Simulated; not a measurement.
# Br4B8N4, PBEsol: a self-consistent calculation at fixed positions

Program: an electronic-structure code (development build), plane waves with its own PAW datasets. The cell is a known structure type with other elements put in, then strained and with its atoms displaced. It was generated, and needn't be a real material.

## Input

Lengths are in Å, energies in eV and positions fractional. Keys for the starting density, mixing and convergence are left out.

```yaml
crystal:
  lattice:
    - [5.616803, 0.007291, -0.006009]
    - [0.008964, 6.928399, -0.00054]
    - [-0.005885, -0.00043, 5.521892]
  atoms:
    - { symbol: Br, position: [0.385858, 0.370956, 0.388654] }
    - { symbol: Br, position: [0.579715, 0.642632, 0.864225] }
    - { symbol: Br, position: [0.056857, 0.882373, 0.861389] }
    - { symbol: Br, position: [0.919894, 0.112895, 0.359444] }
    - { symbol: B, position: [0.631596, 0.657873, 0.354106] }
    - { symbol: B, position: [0.364541, 0.319603, 0.854018] }
    - { symbol: B, position: [0.882774, 0.188311, 0.828628] }
    - { symbol: B, position: [0.11419, 0.82116, 0.339666] }
    - { symbol: B, position: [0.491975, 0.970851, 0.644924] }
    - { symbol: B, position: [0.485416, 0.029495, 0.16603] }
    - { symbol: B, position: [0.000917, 0.477679, 0.15054] }
    - { symbol: B, position: [0.98347, 0.523364, 0.653172] }
    - { symbol: "N", position: [0.450207, 0.874832, 0.361661] }
    - { symbol: "N", position: [0.576257, 0.112068, 0.860934] }
    - { symbol: "N", position: [0.069536, 0.376249, 0.891868] }
    - { symbol: "N", position: [0.917615, 0.621971, 0.392627] }
kpoints:
  mp_grid: { grid: [3, 3, 3], shift: [0.0, 0.5, 0.0] }
magnetization:
  spin_polarized: false
scf:
  occupations: { method: fermi_dirac }
  lower_state_search: "off"
hamiltonian:
  pseudopotentials: { kind: paw }
  xc: pbesol
basis:
  ecutwfc: 420
```

## Result

- Free energy: -13662.8448 eV per cell, -853.9278 eV per atom (its zero depends on the PAW datasets)
- Energy extrapolated to zero smearing: -13662.6955 eV per cell
- Valence electrons: 72
- k-points at the start of the run: 14
- Spin: not polarised

Electrons near each atom are the smooth valence density's integral over a sphere (radii in Å: Br 1.40, B 1.15, N 1.02). The spheres may overlap, only waves up to 11 Å⁻¹ are summed, and the values aren't ionic charges.

| Atom | Electrons |
|---|---|
| Br 1 | 5.98 |
| Br 2 | 5.98 |
| Br 3 | 6.01 |
| Br 4 | 6.03 |
| B 5 | 2.60 |
| B 6 | 2.43 |
| B 7 | 2.53 |
| B 8 | 2.38 |
| B 9 | 2.69 |
| B 10 | 2.73 |
| B 11 | 2.64 |
| B 12 | 2.65 |
| N 13 | 4.92 |
| N 14 | 4.81 |
| N 15 | 4.96 |
| N 16 | 4.97 |

Long-wave Fourier components of the smooth valence density, as its integral over the cell times exp(-iG·r), in electrons:

| h k l | d, Å | Re | Im |
|---|---|---|---|
| 0 1 0 | 6.928 | 0.81 | 0.48 |
| 1 0 0 | 5.617 | 1.03 | 0.63 |
| 0 0 1 | 5.522 | -0.87 | 0.51 |
| 1 1 0 | 4.369 | -6.72 | -0.01 |
| 1 -1 0 | 4.358 | -2.68 | 1.61 |
| 0 1 -1 | 4.319 | -2.47 | -3.70 |
| 0 1 1 | 4.318 | 3.44 | -3.84 |
| 1 0 -1 | 3.942 | 1.47 | -0.21 |
| 1 0 1 | 3.933 | -0.30 | -0.38 |
| 0 2 0 | 3.464 | 2.82 | -0.02 |
| 1 1 -1 | 3.429 | 1.84 | -0.22 |
| 1 -1 -1 | 3.423 | 0.25 | 1.82 |
| 1 1 1 | 3.423 | -1.15 | 0.69 |
| 1 -1 1 | 3.418 | -1.30 | 1.81 |

This state isn't known to be the ground state.
